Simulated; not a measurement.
# Se4I4As4, PBE: a self-consistent calculation at fixed positions

Program: an electronic-structure code (development build), plane waves with its own PAW datasets. The cell is strained, with displaced atoms. It was generated, and needn't be a real material.

## Input

Lengths are in Å, energies in eV and positions fractional. Keys for the starting density, mixing and convergence are left out.

```yaml
crystal:
  lattice:
    - [8.990188, 0.096808, 0.055291]
    - [0.045879, 4.172424, 0.070939]
    - [-0.610018, 0.157932, 9.70776]
  atoms:
    - { symbol: Se, position: [0.09372, 0.030554, 0.178427] }
    - { symbol: Se, position: [0.398682, 0.535423, 0.322778] }
    - { symbol: Se, position: [0.90618, 0.969057, 0.814971] }
    - { symbol: Se, position: [0.598766, 0.452675, 0.677324] }
    - { symbol: I, position: [0.276877, 0.47745, 0.920735] }
    - { symbol: I, position: [0.223264, 0.98582, 0.58422] }
    - { symbol: I, position: [0.727527, 0.513504, 0.081286] }
    - { symbol: I, position: [0.773525, 0.007432, 0.416379] }
    - { symbol: As, position: [0.356888, 0.139321, 0.135644] }
    - { symbol: As, position: [0.142786, 0.631807, 0.359422] }
    - { symbol: As, position: [0.639843, 0.87607, 0.859731] }
    - { symbol: As, position: [0.86259, 0.36081, 0.64002] }
kpoints:
  mp_grid: { grid: [2, 4, 2], shift: [0.0, 0.5, 0.5] }
magnetization:
  spin_polarized: false
scf:
  occupations: { method: fermi_dirac }
  lower_state_search: "off"
hamiltonian:
  pseudopotentials: { kind: paw }
  xc: pbe
basis:
  ecutwfc: 420
```

## Result

- Free energy: -71354.0371 eV per cell, -5946.1698 eV per atom (its zero depends on the PAW datasets)
- Energy extrapolated to zero smearing: -71354.0366 eV per cell
- Valence electrons: 192
- k-points at the start of the run: 8
- Spin: not polarised

Electrons near each atom are the smooth valence density's integral over a sphere (radii in Å: Se 1.40, I 1.40, As 1.40). The spheres may overlap, only waves up to 11 Å⁻¹ are summed, and the values aren't ionic charges.

| Atom | Electrons |
|---|---|
| Se 1 | 14.98 |
| Se 2 | 14.98 |
| Se 3 | 15.01 |
| Se 4 | 14.93 |
| I 5 | 15.09 |
| I 6 | 15.04 |
| I 7 | 15.06 |
| I 8 | 15.04 |
| As 9 | 13.88 |
| As 10 | 13.90 |
| As 11 | 13.78 |
| As 12 | 13.91 |

Long-wave Fourier components of the smooth valence density, as its integral over the cell times exp(-iG·r), in electrons:

| h k l | d, Å | Re | Im |
|---|---|---|---|
| 0 0 1 | 9.707 | -0.13 | 0.35 |
| 1 0 0 | 8.974 | 0.96 | -0.53 |
| 1 0 -1 | 6.786 | 23.3 | -0.50 |
| 1 0 1 | 6.410 | -42.2 | -0.50 |
| 0 0 2 | 4.854 | -14.9 | -1.11 |
| 2 0 0 | 4.487 | -41.2 | 0.39 |
| 1 0 -2 | 4.375 | -2.23 | 0.55 |
| 1 0 2 | 4.171 | -1.47 | -2.28 |
| 0 1 0 | 4.170 | 0.91 | -2.21 |
| 2 0 -1 | 4.165 | -0.35 | -1.06 |
| 2 0 1 | 3.987 | 0.26 | 2.14 |
| 0 1 1 | 3.879 | 0.57 | 0.54 |
| 1 1 0 | 3.816 | 27.9 | 2.12 |
| 0 1 -1 | 3.785 | -3.93 | -2.81 |

This state isn't known to be the ground state.
